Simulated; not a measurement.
# Sn4Nd4Ni4, PBE: a self-consistent calculation at fixed positions

Program: an electronic-structure code (development build), plane waves with its own PAW datasets. The cell matches entry 1522792 of the Crystallography Open Database, at 0.989 times its volume per atom.

## Input

Lengths are in Å, energies in eV and positions fractional. Keys for the starting density, mixing and convergence are left out.

```yaml
crystal:
  lattice:
    - [7.297777, 0.0, 0.0]
    - [0.0, 4.49822, 0.0]
    - [0.0, 0.0, 7.69629]
  atoms:
    - { symbol: Sn, position: [0.301, 0.25, 0.41] }
    - { symbol: Sn, position: [0.199, 0.75, 0.91] }
    - { symbol: Sn, position: [0.801, 0.25, 0.09] }
    - { symbol: Sn, position: [0.699, 0.75, 0.59] }
    - { symbol: Nd, position: [0.0, 0.25, 0.7] }
    - { symbol: Nd, position: [0.5, 0.75, 0.2] }
    - { symbol: Nd, position: [0.5, 0.25, 0.8] }
    - { symbol: Nd, position: [0.0, 0.75, 0.3] }
    - { symbol: Ni, position: [0.199, 0.25, 0.09] }
    - { symbol: Ni, position: [0.301, 0.75, 0.59] }
    - { symbol: Ni, position: [0.699, 0.25, 0.41] }
    - { symbol: Ni, position: [0.801, 0.75, 0.91] }
kpoints:
  mp_grid: { grid: [3, 4, 3], shift: [0.5, 0.0, 0.0] }
magnetization:
  spin_polarized: false
scf:
  occupations: { method: fermi_dirac }
  lower_state_search: "off"
hamiltonian:
  pseudopotentials: { kind: paw }
  xc: pbe
basis:
  ecutwfc: 420
```

## Result

- Free energy: -76780.7131 eV per cell, -6398.3928 eV per atom (its zero depends on the PAW datasets)
- Energy extrapolated to zero smearing: -76779.5763 eV per cell
- Valence electrons: 184
- k-points at the start of the run: 12
- Spin: not polarised

Electrons near each atom are the smooth valence density's integral over a sphere (radii in Å: Sn 1.40, Nd 1.40, Ni 1.38). The spheres may overlap, only waves up to 11 Å⁻¹ are summed, and the values aren't ionic charges.

| Atom | Electrons |
|---|---|
| Sn 1 | 12.49 |
| Sn 2 | 12.49 |
| Sn 3 | 12.49 |
| Sn 4 | 12.49 |
| Nd 5 | 11.59 |
| Nd 6 | 11.59 |
| Nd 7 | 11.59 |
| Nd 8 | 11.59 |
| Ni 9 | 17.57 |
| Ni 10 | 17.57 |
| Ni 11 | 17.57 |
| Ni 12 | 17.57 |

Long-wave Fourier components of the smooth valence density, as its integral over the cell times exp(-iG·r), in electrons:

| h k l | d, Å | Re | Im |
|---|---|---|---|
| 1 0 1 | 5.296 | 16.5 | 0.00 |
| 1 0 -1 | 5.296 | 16.5 | 0.00 |
| 0 1 1 | 3.884 | -21.1 | 0.00 |
| 0 1 -1 | 3.884 | 21.1 | 0.00 |
| 0 0 2 | 3.848 | 14.9 | 0.00 |
| 2 0 0 | 3.649 | -45.6 | 0.00 |
| 1 1 1 | 3.428 | -17.2 | 0.00 |
| 1 1 -1 | 3.428 | -17.2 | 0.00 |
| 1 -1 1 | 3.428 | 17.2 | 0.00 |
| 1 -1 -1 | 3.428 | 17.2 | 0.00 |
| 1 0 2 | 3.404 | -18.5 | 0.00 |
| 1 0 -2 | 3.404 | 18.5 | 0.00 |
| 2 0 1 | 3.297 | -6.85 | 0.00 |
| 2 0 -1 | 3.297 | 6.85 | 0.00 |

This state isn't known to be the ground state.
